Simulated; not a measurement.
# S4Bi4Cl4, a composed functional: a self-consistent calculation at fixed positions

Program: an electronic-structure code (development build), plane waves with its own PAW datasets. The cell matches entry 8103601 of the Crystallography Open Database, at 1.016 times its volume per atom.

## Input

Lengths are in Å, energies in eV and positions fractional. Keys for the starting density, mixing and convergence are left out.

```yaml
crystal:
  lattice:
    - [7.791647, 0.0, 0.0]
    - [0.0, 4.016556, 0.0]
    - [0.0, 0.0, 10.044658]
  atoms:
    - { symbol: S, position: [0.8214, 0.25, 0.9514] }
    - { symbol: S, position: [0.6786, 0.75, 0.4514] }
    - { symbol: S, position: [0.3214, 0.25, 0.5486] }
    - { symbol: S, position: [0.1786, 0.75, 0.0486] }
    - { symbol: Bi, position: [0.13966, 0.25, 0.8677] }
    - { symbol: Bi, position: [0.36034, 0.75, 0.3677] }
    - { symbol: Bi, position: [0.63966, 0.25, 0.6323] }
    - { symbol: Bi, position: [0.86034, 0.75, 0.1323] }
    - { symbol: Cl, position: [0.5194, 0.25, 0.1927] }
    - { symbol: Cl, position: [0.9806, 0.75, 0.6927] }
    - { symbol: Cl, position: [0.0194, 0.25, 0.3073] }
    - { symbol: Cl, position: [0.4806, 0.75, 0.8073] }
kpoints:
  mp_grid: { grid: [3, 5, 2], shift: [0.5, 0.0, 0.5] }
magnetization:
  spin_polarized: false
scf:
  occupations: { method: fermi_dirac, width: 0.0212 }
  lower_state_search: "off"
hamiltonian:
  pseudopotentials: { kind: paw }
  xc:
    exchange: { pbe: { weight: 1.0, kappa: 0.595, mu: 0.2012 } }
    correlation: pbe
basis:
  ecutwfc: 420
```

## Result

- Free energy: -57312.0513 eV per cell, -4776.0043 eV per atom (its zero depends on the PAW datasets)
- Energy extrapolated to zero smearing: -57312.0513 eV per cell
- Valence electrons: 112
- k-points at the start of the run: 6
- Spin: not polarised

Electrons near each atom are the smooth valence density's integral over a sphere (radii in Å: S 1.32, Bi 1.40, Cl 1.28). The spheres may overlap, only waves up to 11 Å⁻¹ are summed, and the values aren't ionic charges.

| Atom | Electrons |
|---|---|
| S 1 | 5.25 |
| S 2 | 5.25 |
| S 3 | 5.25 |
| S 4 | 5.25 |
| Bi 5 | 12.61 |
| Bi 6 | 12.61 |
| Bi 7 | 12.61 |
| Bi 8 | 12.61 |
| Cl 9 | 6.15 |
| Cl 10 | 6.15 |
| Cl 11 | 6.15 |
| Cl 12 | 6.15 |

Long-wave Fourier components of the smooth valence density, as its integral over the cell times exp(-iG·r), in electrons:

| h k l | d, Å | Re | Im |
|---|---|---|---|
| 1 0 1 | 6.157 | 21.1 | 0.00 |
| 1 0 -1 | 6.157 | 21.1 | 0.00 |
| 0 0 2 | 5.022 | -5.99 | 0.00 |
| 1 0 2 | 4.221 | 24.9 | 0.00 |
| 1 0 -2 | 4.221 | -24.9 | 0.00 |
| 2 0 0 | 3.896 | 1.90 | 0.00 |
| 0 1 1 | 3.729 | 15.3 | 0.00 |
| 0 1 -1 | 3.729 | -15.3 | 0.00 |
| 2 0 1 | 3.632 | 19.8 | 0.00 |
| 2 0 -1 | 3.632 | -19.8 | 0.00 |
| 1 1 1 | 3.364 | -6.66 | 0.00 |
| 1 1 -1 | 3.364 | -6.66 | 0.00 |
| 1 -1 1 | 3.364 | 6.66 | 0.00 |
| 1 -1 -1 | 3.364 | 6.66 | 0.00 |

This state isn't known to be the ground state.
